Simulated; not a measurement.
# SmSn3, PBE: a self-consistent calculation at fixed positions

Program: an electronic-structure code (development build), plane waves with its own PAW datasets. The cell is a known structure type with other elements put in, then strained and with its atoms displaced. It was generated, and needn't be a real material.

## Input

Lengths are in Å, energies in eV and positions fractional. Keys for the starting density, mixing and convergence are left out.

```yaml
crystal:
  lattice:
    - [4.53874, -0.019138, 0.001524]
    - [-0.019138, 4.537068, 0.002294]
    - [0.001524, 0.002294, 4.540132]
  atoms:
    - { symbol: Sm, position: [0.011532, 0.995429, 0.009243] }
    - { symbol: Sn, position: [0.997885, 0.511444, 0.504163] }
    - { symbol: Sn, position: [0.493558, 0.005897, 0.505971] }
    - { symbol: Sn, position: [0.494485, 0.49868, 0.995822] }
kpoints:
  mp_grid: { grid: [4, 4, 4], shift: [0.5, 0.5, 0.0] }
magnetization:
  spin_polarized: false
scf:
  occupations: { method: fermi_dirac }
  lower_state_search: "off"
hamiltonian:
  pseudopotentials: { kind: paw }
  xc: pbe
basis:
  ecutwfc: 420
```

## Result

- Free energy: -26314.7641 eV per cell, -6578.6910 eV per atom (its zero depends on the PAW datasets)
- Energy extrapolated to zero smearing: -26314.4222 eV per cell
- Valence electrons: 58
- k-points at the start of the run: 32
- Spin: not polarised

Electrons near each atom are the smooth valence density's integral over a sphere (radii in Å: Sm 1.40, Sn 1.40). The spheres may overlap, only waves up to 11 Å⁻¹ are summed, and the values aren't ionic charges.

| Atom | Electrons |
|---|---|
| Sm 1 | 13.86 |
| Sn 2 | 12.32 |
| Sn 3 | 12.32 |
| Sn 4 | 12.33 |

Long-wave Fourier components of the smooth valence density, as its integral over the cell times exp(-iG·r), in electrons:

| h k l | d, Å | Re | Im |
|---|---|---|---|
| 0 0 1 | 4.540 | 1.12 | 0.27 |
| 1 0 0 | 4.539 | 1.11 | -1.53 |
| 0 1 0 | 4.537 | 1.15 | 0.63 |
| 1 -1 0 | 3.222 | 0.57 | -2.13 |
| 1 0 1 | 3.211 | 0.48 | -1.60 |
| 0 1 1 | 3.211 | 0.53 | -0.76 |
| 1 0 -1 | 3.209 | 0.52 | 0.11 |
| 0 1 -1 | 3.208 | 0.50 | 0.56 |
| 1 1 0 | 3.195 | 0.53 | 0.44 |
| 1 -1 -1 | 2.628 | 28.9 | 1.29 |
| 1 -1 1 | 2.627 | 28.9 | -0.11 |
| 1 1 1 | 2.615 | 28.8 | -1.11 |
| 1 1 -1 | 2.611 | 28.8 | 0.28 |
| 0 0 2 | 2.270 | 24.4 | -1.16 |

This state isn't known to be the ground state.
